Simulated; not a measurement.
# Tl3Lu, PBE: a self-consistent calculation at fixed positions

Program: an electronic-structure code (development build), plane waves with its own PAW datasets. The cell is a known structure type with other elements put in, at an estimated volume. It was generated, and needn't be a real material.

## Input

Lengths are in Å, energies in eV and positions fractional. Keys for the starting density, mixing and convergence are left out.

```yaml
crystal:
  lattice:
    - [4.64167, 0.0, 0.0]
    - [0.0, 4.64167, 0.0]
    - [0.0, 0.0, 4.64167]
  atoms:
    - { symbol: Tl, position: [0.0, 0.5, 0.5] }
    - { symbol: Tl, position: [0.5, 0.0, 0.5] }
    - { symbol: Tl, position: [0.5, 0.5, 0.0] }
    - { symbol: Lu, position: [0.0, 0.0, 0.0] }
kpoints:
  mp_grid: { grid: [4, 4, 4], shift: [0.0, 0.0, 0.0] }
magnetization:
  spin_polarized: false
scf:
  occupations: { method: fermi_dirac }
  lower_state_search: "off"
hamiltonian:
  pseudopotentials: { kind: paw }
  xc: pbe
basis:
  ecutwfc: 420
```

## Result

- Free energy: -49065.3880 eV per cell, -12266.3470 eV per atom (its zero depends on the PAW datasets)
- Energy extrapolated to zero smearing: -49065.3609 eV per cell
- Valence electrons: 64
- k-points at the start of the run: 10
- Spin: not polarised

Electrons near each atom are the smooth valence density's integral over a sphere (radii in Å: Tl 1.40, Lu 1.40). The spheres may overlap, only waves up to 11 Å⁻¹ are summed, and the values aren't ionic charges.

| Atom | Electrons |
|---|---|
| Tl 1 | 11.36 |
| Tl 2 | 11.36 |
| Tl 3 | 11.36 |
| Lu 4 | 22.80 |

Long-wave Fourier components of the smooth valence density, as its integral over the cell times exp(-iG·r), in electrons:

| h k l | d, Å | Re | Im |
|---|---|---|---|
| 0 0 1 | 4.642 | 11.1 | 0.00 |
| 0 1 0 | 4.642 | 11.1 | 0.00 |
| 1 0 0 | 4.642 | 11.1 | 0.00 |
| 0 1 1 | 3.282 | 10.4 | 0.00 |
| 0 1 -1 | 3.282 | 10.4 | 0.00 |
| 1 0 1 | 3.282 | 10.4 | 0.00 |
| 1 0 -1 | 3.282 | 10.4 | 0.00 |
| 1 1 0 | 3.282 | 10.4 | 0.00 |
| 1 -1 0 | 3.282 | 10.4 | 0.00 |
| 1 1 1 | 2.680 | 34.0 | 0.00 |
| 1 1 -1 | 2.680 | 34.0 | 0.00 |
| 1 -1 1 | 2.680 | 34.0 | 0.00 |
| 1 -1 -1 | 2.680 | 34.0 | 0.00 |
| 0 0 2 | 2.321 | 29.0 | 0.00 |

This state isn't known to be the ground state.
